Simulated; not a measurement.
# Cs3AlF6, r2SCAN with spin-orbit coupling: a self-consistent calculation at fixed positions

Program: an electronic-structure code (development build), plane waves with its own PAW datasets. The cell is strained, with displaced atoms. It was generated, and needn't be a real material.

## Input

Lengths are in Å, energies in eV and positions fractional. Keys for the starting density, mixing and convergence are left out.

```yaml
crystal:
  lattice:
    - [0.032344, 4.6459, 4.828159]
    - [4.836736, -0.042222, 4.902725]
    - [4.715024, 4.598754, 0.07949]
  atoms:
    - { symbol: Cs, position: [0.703209, 0.757356, 0.7716] }
    - { symbol: Cs, position: [0.229188, 0.280143, 0.245809] }
    - { symbol: Cs, position: [0.017467, 0.953374, 0.020618] }
    - { symbol: Al, position: [0.512765, 0.518716, 0.480028] }
    - { symbol: F, position: [0.310692, 0.674613, 0.696295] }
    - { symbol: F, position: [0.656137, 0.315627, 0.712324] }
    - { symbol: F, position: [0.740326, 0.294934, 0.297737] }
    - { symbol: F, position: [0.368482, 0.68202, 0.28907] }
    - { symbol: F, position: [0.692652, 0.682649, 0.325529] }
    - { symbol: F, position: [0.292824, 0.324529, 0.683372] }
kpoints:
  mp_grid: { grid: [4, 3, 4], shift: [0.0, 0.5, 0.5] }
magnetization:
  noncollinear: true
  spin_orbit: true
scf:
  occupations: { method: fermi_dirac }
hamiltonian:
  pseudopotentials: { kind: paw_fr }
  xc: r2scan
basis:
  ecutwfc: 500
```

## Result

- Free energy: -22433.0913 eV per cell, -2243.3091 eV per atom (its zero depends on the PAW datasets)
- Energy extrapolated to zero smearing: -22433.0913 eV per cell
- Valence electrons: 72
- k-points at the start of the run: 24
- Spin: spinor wavefunctions, with every site's spin moment under 0.01 μB

Electrons near each atom are the smooth valence density's integral over a sphere (radii in Å: Cs 1.40, Al 1.40, F 0.96). The spheres may overlap, only waves up to 11 Å⁻¹ are summed, and the values aren't ionic charges.

| Atom | Electrons |
|---|---|
| Cs 1 | 6.67 |
| Cs 2 | 6.67 |
| Cs 3 | 6.70 |
| Al 4 | 5.94 |
| F 5 | 6.79 |
| F 6 | 6.79 |
| F 7 | 6.74 |
| F 8 | 6.88 |
| F 9 | 6.84 |
| F 10 | 6.73 |

Long-wave Fourier components of the smooth valence density, as its integral over the cell times exp(-iG·r), in electrons:

| h k l | d, Å | Re | Im |
|---|---|---|---|
| 0 1 0 | 5.565 | -12.7 | 1.59 |
| 1 1 1 | 5.498 | -11.0 | 1.22 |
| 1 0 0 | 5.454 | -11.7 | 0.14 |
| 0 0 1 | 5.380 | -7.62 | -0.83 |
| 1 1 0 | 4.824 | 11.9 | -2.20 |
| 0 1 1 | 4.757 | 11.8 | 1.05 |
| 1 0 1 | 4.643 | 13.6 | -3.91 |
| 1 2 1 | 3.443 | 7.09 | -0.36 |
| 1 -1 0 | 3.355 | 7.63 | 4.70 |
| 2 1 1 | 3.348 | 8.13 | -0.51 |
| 0 1 -1 | 3.343 | 6.08 | 1.65 |
| 1 0 -1 | 3.334 | 3.34 | 2.25 |
| 1 1 2 | 3.292 | 5.89 | 0.17 |
| 1 2 0 | 2.925 | 6.30 | 1.41 |

This state isn't known to be the ground state.
